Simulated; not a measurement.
# AuZn, PBE: a self-consistent calculation at fixed positions

Program: an electronic-structure code (development build), plane waves with its own PAW datasets. The cell is a known structure type with other elements put in, at an estimated volume. It was generated, and needn't be a real material.

## Input

Lengths are in Å, energies in eV and positions fractional. Keys for the starting density, mixing and convergence are left out.

```yaml
crystal:
  lattice:
    - [3.216253, 0.0, 0.0]
    - [0.0, 3.216253, 0.0]
    - [0.0, 0.0, 3.216253]
  atoms:
    - { symbol: Au, position: [0.0, 0.0, 0.0] }
    - { symbol: Zn, position: [0.5, 0.5, 0.5] }
kpoints:
  mp_grid: { grid: [6, 6, 6], shift: [0.0, 0.0, 0.0] }
magnetization:
  spin_polarized: false
scf:
  occupations: { method: cold, width: 0.0429 }
  lower_state_search: "off"
hamiltonian:
  pseudopotentials: { kind: paw }
  xc: pbe
basis:
  ecutwfc: 420
```

## Result

- Free energy: -16468.7286 eV per cell, -8234.3643 eV per atom (its zero depends on the PAW datasets)
- Energy extrapolated to zero smearing: -16468.7279 eV per cell
- Valence electrons: 31
- k-points at the start of the run: 20
- Spin: not polarised

Electrons near each atom are the smooth valence density's integral over a sphere (radii in Å: Au 1.40, Zn 1.40). The spheres may overlap, only waves up to 11 Å⁻¹ are summed, and the values aren't ionic charges.

| Atom | Electrons |
|---|---|
| Au 1 | 17.84 |
| Zn 2 | 11.20 |

Long-wave Fourier components of the smooth valence density, as its integral over the cell times exp(-iG·r), in electrons:

| h k l | d, Å | Re | Im |
|---|---|---|---|
| 0 0 1 | 3.216 | 3.68 | 0.00 |
| 0 1 0 | 3.216 | 3.68 | 0.00 |
| 1 0 0 | 3.216 | 3.68 | 0.00 |
| 0 1 1 | 2.274 | 15.6 | 0.00 |
| 0 1 -1 | 2.274 | 15.6 | 0.00 |
| 1 0 1 | 2.274 | 15.6 | 0.00 |
| 1 0 -1 | 2.274 | 15.6 | 0.00 |
| 1 1 0 | 2.274 | 15.6 | 0.00 |
| 1 -1 0 | 2.274 | 15.6 | 0.00 |
| 1 1 1 | 1.857 | 0.16 | 0.00 |
| 1 1 -1 | 1.857 | 0.16 | 0.00 |
| 1 -1 1 | 1.857 | 0.16 | 0.00 |
| 1 -1 -1 | 1.857 | 0.16 | 0.00 |
| 0 0 2 | 1.608 | 9.78 | 0.00 |

This state isn't known to be the ground state.
